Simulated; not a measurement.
# Y2Sb2O8, a composed functional: a self-consistent calculation at fixed positions

Program: an electronic-structure code (development build), plane waves with its own PAW datasets. The cell is disordered. It was generated, and needn't be a real material.

## Input

Lengths are in Å, energies in eV and positions fractional. Keys for the starting density, mixing and convergence are left out.

```yaml
crystal:
  lattice:
    - [5.983388, -0.367121, -0.936936]
    - [-0.854535, 4.887185, 0.353032]
    - [-0.267817, -1.623893, 5.812093]
  atoms:
    - { symbol: "Y", position: [0.253931, 0.556628, 0.140958] }
    - { symbol: "Y", position: [0.838161, 0.926137, 0.136173] }
    - { symbol: Sb, position: [0.832665, 0.491836, 0.445442] }
    - { symbol: Sb, position: [0.500226, 0.649429, 0.656192] }
    - { symbol: O, position: [0.278052, 0.202204, 0.416754] }
    - { symbol: O, position: [0.155742, 0.684039, 0.738956] }
    - { symbol: O, position: [0.448077, 0.102494, 0.166131] }
    - { symbol: O, position: [0.073434, 0.240543, 0.680515] }
    - { symbol: O, position: [0.185885, 0.023214, 0.926298] }
    - { symbol: O, position: [0.603585, 0.076027, 0.510144] }
    - { symbol: O, position: [0.283674, 0.028023, 0.657624] }
    - { symbol: O, position: [0.493869, 0.257964, 0.920811] }
kpoints:
  mp_grid: { grid: [3, 4, 3], shift: [0.5, 0.0, 0.0] }
magnetization:
  spin_polarized: false
scf:
  occupations: { method: fermi_dirac }
  lower_state_search: "off"
hamiltonian:
  pseudopotentials: { kind: paw }
  xc: { exchange: b88, correlation: lyp }
basis:
  ecutwfc: 420
```

## Result

- Free energy: -25255.3125 eV per cell, -2104.6094 eV per atom (its zero depends on the PAW datasets)
- Energy extrapolated to zero smearing: -25255.1710 eV per cell
- Valence electrons: 100
- k-points at the start of the run: 19
- Spin: not polarised

Electrons near each atom are the smooth valence density's integral over a sphere (radii in Å: Y 1.40, Sb 1.40, O 0.95). The spheres may overlap, only waves up to 11 Å⁻¹ are summed, and the values aren't ionic charges.

| Atom | Electrons |
|---|---|
| Y 1 | 8.71 |
| Y 2 | 8.79 |
| Sb 3 | 13.10 |
| Sb 4 | 13.07 |
| O 5 | 5.45 |
| O 6 | 5.53 |
| O 7 | 5.40 |
| O 8 | 5.37 |
| O 9 | 5.47 |
| O 10 | 5.45 |
| O 11 | 5.35 |
| O 12 | 5.40 |

Long-wave Fourier components of the smooth valence density, as its integral over the cell times exp(-iG·r), in electrons:

| h k l | d, Å | Re | Im |
|---|---|---|---|
| 0 0 1 | 5.771 | -11.5 | 6.24 |
| 1 0 0 | 5.730 | -9.15 | -11.7 |
| 0 1 0 | 4.686 | 0.00 | -3.40 |
| 1 0 -1 | 4.639 | -9.43 | -4.85 |
| 1 -1 0 | 4.265 | 1.40 | -6.45 |
| 0 1 -1 | 4.162 | 16.3 | 2.29 |
| 1 0 1 | 3.663 | 11.3 | -12.9 |
| 1 -1 1 | 3.510 | 3.53 | 4.06 |
| 1 -1 -1 | 3.356 | 7.68 | -1.69 |
| 0 1 1 | 3.272 | 5.47 | 0.39 |
| 1 1 -1 | 3.241 | -6.57 | 9.99 |
| 1 1 0 | 3.210 | -6.75 | -4.39 |
| 0 0 2 | 2.885 | 2.27 | -13.3 |
| 2 0 0 | 2.865 | -3.97 | 3.31 |

This state isn't known to be the ground state.
